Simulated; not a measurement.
# Rh2O6Y2, PBE +U: a self-consistent calculation at fixed positions

Program: an electronic-structure code (development build), plane waves with its own PAW datasets. The cell is a known structure type with other elements put in, at an estimated volume. It was generated, and needn't be a real material.

## Input

Lengths are in Å, energies in eV and positions fractional. Keys for the starting density, mixing and convergence are left out.

```yaml
crystal:
  lattice:
    - [0.0, 4.05309421, 4.05309421]
    - [4.05309421, 0.0, 4.05309421]
    - [4.05309421, 4.05309421, 0.0]
  symmetry: { detect: false, time_reversal: true }
  atoms:
    - { symbol: Rh, position: [0.0, 0.0, 0.0], spin: 4.0 }
    - { symbol: Rh, position: [0.5, 0.5, 0.5], spin: -4.0 }
    - { symbol: O, position: [0.75, 0.25, 0.25] }
    - { symbol: O, position: [0.25, 0.75, 0.75] }
    - { symbol: O, position: [0.25, 0.75, 0.25] }
    - { symbol: O, position: [0.75, 0.25, 0.75] }
    - { symbol: O, position: [0.25, 0.25, 0.75] }
    - { symbol: O, position: [0.75, 0.75, 0.25] }
    - { symbol: "Y", position: [0.25, 0.25, 0.25] }
    - { symbol: "Y", position: [0.75, 0.75, 0.75] }
kpoints:
  mp_grid: { grid: [4, 4, 4], shift: [0.0, 0.0, 0.0] }
magnetization:
  spin_polarized: true
scf:
  occupations: { method: gaussian, width: 0.0293 }
hamiltonian:
  pseudopotentials: { kind: paw }
  xc: pbe
  hubbard:
    projectors: all-electron-ortho-atomic
    sites: [{ species: Rh, l: d, u_eff: 1.35 }]
basis:
  ecutwfc: 420
```

## Result

- Free energy: -23906.9594 eV per cell, -2390.6959 eV per atom (its zero depends on the PAW datasets)
- Energy extrapolated to zero smearing: -23906.9590 eV per cell
- Valence electrons: 92
- k-points at the start of the run: 36
- Spin: collinear
- Total spin moment of the cell: about -0.2 μB

Electrons near each atom are the smooth valence density's integral over a sphere (radii in Å: Rh 1.40, O 0.95, Y 1.40). The spheres may overlap, only waves up to 11 Å⁻¹ are summed, and the values aren't ionic charges. The spin moments are the program's own, from other spheres that don't overlap.

| Atom | Electrons | Spin moment, μB |
|---|---|---|
| Rh 1 | 16.70 | -0.11 |
| Rh 2 | 16.70 | -0.11 |
| O 3 | 5.63 | 0.00 |
| O 4 | 5.63 | 0.00 |
| O 5 | 5.63 | 0.00 |
| O 6 | 5.63 | 0.00 |
| O 7 | 5.63 | 0.00 |
| O 8 | 5.63 | 0.00 |
| Y 9 | 8.46 | 0.00 |
| Y 10 | 8.46 | 0.00 |

Long-wave Fourier components of the smooth valence density, as the integral over the cell of the density times exp(-iG·r), in electrons:

| h k l | d, Å | Re | Im |
|---|---|---|---|
| 0 1 1 | 4.053 | 22.5 | 0.00 |
| 1 0 1 | 4.053 | 22.5 | 0.00 |
| 1 1 0 | 4.053 | 22.5 | 0.00 |
| 0 1 -1 | 2.866 | 21.3 | 0.00 |
| 1 0 -1 | 2.866 | 21.3 | 0.00 |
| 1 1 2 | 2.866 | 21.3 | 0.00 |
| 1 2 1 | 2.866 | 21.3 | 0.00 |
| 1 -1 0 | 2.866 | 21.3 | 0.00 |
| 2 1 1 | 2.866 | 21.3 | 0.00 |
| 0 0 2 | 2.340 | -12.7 | 0.00 |
| 0 2 0 | 2.340 | -12.7 | 0.00 |
| 2 0 0 | 2.340 | -12.7 | 0.00 |
| 2 2 2 | 2.340 | -12.7 | 0.00 |
| 0 2 2 | 2.026 | 37.6 | 0.00 |

This state isn't known to be the ground state.
